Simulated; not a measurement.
# Cu2Bi2Rb2, r2SCAN +U: a self-consistent calculation at fixed positions

Program: an electronic-structure code (development build), plane waves with its own PAW datasets. The cell is a known structure type with other elements put in, at an estimated volume. It was generated, and needn't be a real material.

## Input

Lengths are in Å, energies in eV and positions fractional. Keys for the starting density, mixing and convergence are left out.

```yaml
crystal:
  lattice:
    - [4.859362, 0.0, 0.0]
    - [-2.429681, 4.208335, 0.0]
    - [0.0, 0.0, 9.70433]
  atoms:
    - { symbol: Cu, position: [0.3333, 0.6667, 0.75] }
    - { symbol: Cu, position: [0.6666, 0.3333, 0.25] }
    - { symbol: Bi, position: [0.3333, 0.6667, 0.25] }
    - { symbol: Bi, position: [0.6666, 0.3333, 0.75] }
    - { symbol: Rb, position: [0.0, 0.0, 0.0] }
    - { symbol: Rb, position: [0.0, 0.0, 0.5] }
kpoints:
  mp_grid: { grid: [4, 4, 2], shift: [0.0, 0.0, 0.5] }
magnetization:
  spin_polarized: false
scf:
  occupations: { method: fermi_dirac, width: 0.0515 }
  lower_state_search: "off"
hamiltonian:
  pseudopotentials: { kind: paw }
  xc: r2scan
  hubbard:
    projectors: all-electron-ortho-atomic
    sites: [{ species: Cu, l: d, u_eff: 3.56 }]
basis:
  ecutwfc: 500
```

## Result

- Free energy: -44639.8438 eV per cell, -7439.9740 eV per atom (its zero depends on the PAW datasets)
- Energy extrapolated to zero smearing: -44639.7926 eV per cell
- Valence electrons: 86
- k-points at the start of the run: 7
- Spin: not polarised

Electrons near each atom are the smooth valence density's integral over a sphere (radii in Å: Cu 1.40, Bi 1.40, Rb 1.40). The spheres may overlap, only waves up to 11 Å⁻¹ are summed, and the values aren't ionic charges.

| Atom | Electrons |
|---|---|
| Cu 1 | 18.26 |
| Cu 2 | 18.26 |
| Bi 3 | 12.82 |
| Bi 4 | 12.82 |
| Rb 5 | 7.52 |
| Rb 6 | 7.52 |

Eigenvalues of the Hubbard occupation matrices (for one spin):

- Cu 1 3d: 0.98 0.98 0.99 0.99 0.99
- Cu 2 3d: 0.98 0.98 0.99 0.99 0.99

Long-wave Fourier components of the smooth valence density, as its integral over the cell times exp(-iG·r), in electrons:

| h k l | d, Å | Re | Im |
|---|---|---|---|
| 0 0 2 | 4.852 | -44.2 | 0.00 |
| 0 1 0 | 4.208 | -15.4 | 0.00 |
| 1 0 0 | 4.208 | -15.5 | -0.01 |
| 1 -1 0 | 4.208 | -15.5 | -0.01 |
| 0 1 1 | 3.861 | -10.5 | 0.00 |
| 0 1 -1 | 3.861 | 10.5 | 0.00 |
| 1 0 1 | 3.861 | 10.5 | 0.00 |
| 1 0 -1 | 3.861 | -10.5 | 0.00 |
| 1 -1 1 | 3.861 | -10.5 | 0.00 |
| 1 -1 -1 | 3.861 | 10.5 | 0.00 |
| 0 1 2 | 3.179 | 32.3 | 0.00 |
| 0 1 -2 | 3.179 | 32.3 | 0.00 |
| 1 0 2 | 3.179 | 32.3 | 0.01 |
| 1 0 -2 | 3.179 | 32.3 | 0.01 |

This state isn't known to be the ground state.
